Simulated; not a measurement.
# Au6Ge2Sr2, PBE: a self-consistent calculation at fixed positions

Program: an electronic-structure code (development build), plane waves with its own PAW datasets. The cell matches entry 4117646 of the Crystallography Open Database, at 0.996 times its volume per atom.

## Input

Lengths are in Å, energies in eV and positions fractional. Keys for the starting density, mixing and convergence are left out.

```yaml
crystal:
  lattice:
    - [6.255195, 0.0, 0.0]
    - [0.0, 6.255195, 0.0]
    - [0.0, 0.0, 5.500633]
  atoms:
    - { symbol: Au, position: [0.0, 0.5, 0.5] }
    - { symbol: Au, position: [0.0, 0.0, 0.5] }
    - { symbol: Au, position: [0.5, 0.0, 0.5] }
    - { symbol: Au, position: [0.5, 0.5, 0.5] }
    - { symbol: Au, position: [0.25, 0.25, 0.82043] }
    - { symbol: Au, position: [0.75, 0.75, 0.17957] }
    - { symbol: Ge, position: [0.25, 0.25, 0.2665] }
    - { symbol: Ge, position: [0.75, 0.75, 0.7335] }
    - { symbol: Sr, position: [0.25, 0.75, 0.0] }
    - { symbol: Sr, position: [0.75, 0.25, 0.0] }
kpoints:
  mp_grid: { grid: [3, 3, 3], shift: [0.5, 0.5, 0.5] }
magnetization:
  spin_polarized: false
scf:
  occupations: { method: fermi_dirac, width: 0.023 }
  lower_state_search: "off"
hamiltonian:
  pseudopotentials: { kind: paw }
  xc: pbe
basis:
  ecutwfc: 420
```

## Result

- Free energy: -94579.3203 eV per cell, -9457.9320 eV per atom (its zero depends on the PAW datasets)
- Energy extrapolated to zero smearing: -94579.3164 eV per cell
- Valence electrons: 162
- k-points at the start of the run: 6
- Spin: not polarised

Electrons near each atom are the smooth valence density's integral over a sphere (radii in Å: Au 1.40, Ge 1.40, Sr 1.40). The spheres may overlap, only waves up to 11 Å⁻¹ are summed, and the values aren't ionic charges.

| Atom | Electrons |
|---|---|
| Au 1 | 17.92 |
| Au 2 | 17.92 |
| Au 3 | 17.92 |
| Au 4 | 17.92 |
| Au 5 | 17.96 |
| Au 6 | 17.96 |
| Ge 7 | 13.23 |
| Ge 8 | 13.23 |
| Sr 9 | 8.00 |
| Sr 10 | 8.00 |

Long-wave Fourier components of the smooth valence density, as its integral over the cell times exp(-iG·r), in electrons:

| h k l | d, Å | Re | Im |
|---|---|---|---|
| 0 0 1 | 5.501 | -38.6 | 0.00 |
| 1 1 0 | 4.423 | -39.9 | 0.00 |
| 1 -1 0 | 4.423 | 39.9 | 0.00 |
| 0 1 1 | 4.131 | 3.93 | 0.00 |
| 0 1 -1 | 4.131 | -3.93 | 0.00 |
| 1 0 1 | 4.131 | 3.93 | 0.00 |
| 1 0 -1 | 4.131 | -3.93 | 0.00 |
| 1 1 1 | 3.447 | 1.50 | 0.00 |
| 1 1 -1 | 3.447 | 1.50 | 0.00 |
| 1 -1 1 | 3.447 | -1.50 | 0.00 |
| 1 -1 -1 | 3.447 | -1.50 | 0.00 |
| 0 2 0 | 3.128 | -5.01 | 0.00 |
| 2 0 0 | 3.128 | -5.01 | 0.00 |
| 0 0 2 | 2.750 | 19.8 | 0.00 |

This state isn't known to be the ground state.
